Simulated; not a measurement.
# Sb2Eu2Ag2, r2SCAN: a self-consistent calculation at fixed positions

Program: an electronic-structure code (development build), plane waves with its own PAW datasets. The cell matches entry 7209336 of the Crystallography Open Database, at 1.023 times its volume per atom.

## Input

Lengths are in Å, energies in eV and positions fractional. Keys for the starting density, mixing and convergence are left out.

```yaml
crystal:
  lattice:
    - [2.395488, 4.149105, 0.0]
    - [-2.395488, 4.149105, 0.0]
    - [0.0, 0.0, 8.345667]
  atoms:
    - { symbol: Sb, position: [0.3333, 0.3334, 0.25] }
    - { symbol: Sb, position: [0.6666, 0.6667, 0.75] }
    - { symbol: Eu, position: [0.0, 0.0, 0.0] }
    - { symbol: Eu, position: [0.0, 0.0, 0.5] }
    - { symbol: Ag, position: [0.3333, 0.3334, 0.75] }
    - { symbol: Ag, position: [0.6666, 0.6667, 0.25] }
kpoints:
  mp_grid: { grid: [4, 4, 2], shift: [0.0, 0.0, 0.0] }
magnetization:
  spin_polarized: false
scf:
  occupations: { method: gaussian, width: 0.2234 }
  lower_state_search: standard
hamiltonian:
  pseudopotentials: { kind: paw }
  xc: r2scan
basis:
  ecutwfc: 500
```

## Result

- Free energy: -45756.2770 eV per cell, -7626.0462 eV per atom (its zero depends on the PAW datasets)
- Energy extrapolated to zero smearing: -45756.1355 eV per cell
- Valence electrons: 102
- k-points at the start of the run: 20 (the crystal's symmetry wasn't imposed)
- Spin: not polarised

Electrons near each atom are the smooth valence density's integral over a sphere (radii in Å: Sb 1.40, Eu 1.40, Ag 1.40). The spheres may overlap, only waves up to 11 Å⁻¹ are summed, and the values aren't ionic charges.

| Atom | Electrons |
|---|---|
| Sb 1 | 13.21 |
| Sb 2 | 13.21 |
| Eu 3 | 14.66 |
| Eu 4 | 14.66 |
| Ag 5 | 18.12 |
| Ag 6 | 18.12 |

Long-wave Fourier components of the smooth valence density, as its integral over the cell times exp(-iG·r), in electrons:

| h k l | d, Å | Re | Im |
|---|---|---|---|
| 0 0 2 | 4.173 | -28.4 | 0.00 |
| 0 1 0 | 4.149 | -2.12 | 0.01 |
| 1 0 0 | 4.149 | -2.12 | -0.01 |
| 1 1 0 | 4.149 | -2.11 | 0.00 |
| 0 1 1 | 3.715 | 6.86 | 0.00 |
| 0 1 -1 | 3.715 | -6.86 | 0.00 |
| 1 0 1 | 3.715 | 6.86 | 0.00 |
| 1 0 -1 | 3.715 | -6.86 | 0.00 |
| 1 1 1 | 3.715 | -6.86 | 0.00 |
| 1 1 -1 | 3.715 | 6.86 | 0.00 |
| 0 1 2 | 2.942 | 40.1 | -0.01 |
| 0 1 -2 | 2.942 | 40.1 | -0.01 |
| 1 0 2 | 2.942 | 40.1 | 0.01 |
| 1 0 -2 | 2.942 | 40.1 | 0.01 |

This state isn't known to be the ground state.
